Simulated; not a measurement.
# CNH4F, r2SCAN: a self-consistent calculation at fixed positions

Program: an electronic-structure code (development build), plane waves with its own PAW datasets. The system is an isolated atom, molecule or cluster in a periodic box.

## Input

Lengths are in Å, energies in eV and positions fractional. Keys for the starting density, mixing and convergence are left out.

```yaml
crystal:
  lattice:
    - [10.544432, 0.0, 0.0]
    - [0.0, 9.859813, 0.0]
    - [0.0, 0.0, 10.280263]
  atoms:
    - { symbol: C, position: [0.525523603, 0.504711505, 0.534525922], spin: 0.3333 }
    - { symbol: "N", position: [0.467511284, 0.607330845, 0.457768862], spin: 0.3333 }
    - { symbol: H, position: [0.49859198, 0.52767716, 0.641026094], spin: 0.0 }
    - { symbol: F, position: [0.477790487, 0.392669155, 0.502988305], spin: 0.3333 }
    - { symbol: H, position: [0.625686112, 0.51097771, 0.546683169], spin: 0.0 }
    - { symbol: H, position: [0.509258179, 0.586996327, 0.358973906], spin: 0.0 }
    - { symbol: H, position: [0.374313888, 0.58793244, 0.457747001], spin: 0.0 }
kpoints:
  mp_grid: { grid: [1, 1, 1], shift: [0.0, 0.0, 0.0] }
magnetization:
  spin_polarized: true
scf:
  occupations: { method: fermi_dirac }
hamiltonian:
  pseudopotentials: { kind: paw }
  xc: r2scan
basis:
  ecutwfc: 500
total_charge: 1
```

## Result

- Free energy: -1501.3507 eV per cell, -214.4787 eV per atom (its zero depends on the PAW datasets)
- Energy extrapolated to zero smearing: -1501.3460 eV per cell
- Valence electrons: 19
- k-points at the start of the run: 1
- Spin: collinear
- Total spin moment of the cell: about 1.0 μB

Electrons near each atom are the smooth valence density's integral over a sphere (radii in Å: C 1.06, N 1.02, H 0.66, F 0.96). The spheres may overlap, only waves up to 11 Å⁻¹ are summed, and the values aren't ionic charges. The spin moments are the program's own, from other spheres that don't overlap.

| Atom | Electrons | Spin moment, μB |
|---|---|---|
| C 1 | 5.52 | 0.00 |
| N 2 | 5.22 | 0.22 |
| H 3 | 0.81 | 0.02 |
| F 4 | 6.94 | 0.09 |
| H 5 | 0.90 | 0.01 |
| H 6 | 0.74 | 0.01 |
| H 7 | 0.97 | 0.00 |

Long-wave Fourier components of the smooth valence density, as its integral over the cell times exp(-iG·r), in electrons:

| h k l | d, Å | Re | Im |
|---|---|---|---|
| 1 0 0 | 10.544 | -17.8 | -1.21 |
| 0 0 1 | 10.280 | -17.5 | -0.15 |
| 0 1 0 | 9.860 | -15.6 | -0.26 |
| 1 0 1 | 7.361 | 15.8 | 1.33 |
| 1 0 -1 | 7.361 | 17.0 | 1.02 |
| 1 1 0 | 7.202 | 14.7 | 1.14 |
| 1 -1 0 | 7.202 | 14.4 | 0.28 |
| 0 1 1 | 7.116 | 15.4 | 0.41 |
| 0 1 -1 | 7.116 | 13.3 | 0.77 |
| 1 1 1 | 5.898 | -13.9 | -1.50 |
| 1 1 -1 | 5.898 | -13.0 | -1.36 |
| 1 -1 1 | 5.898 | -11.7 | 0.43 |
| 1 -1 -1 | 5.898 | -14.7 | -0.35 |
| 2 0 0 | 5.272 | 14.6 | 2.30 |

This state isn't known to be the ground state.
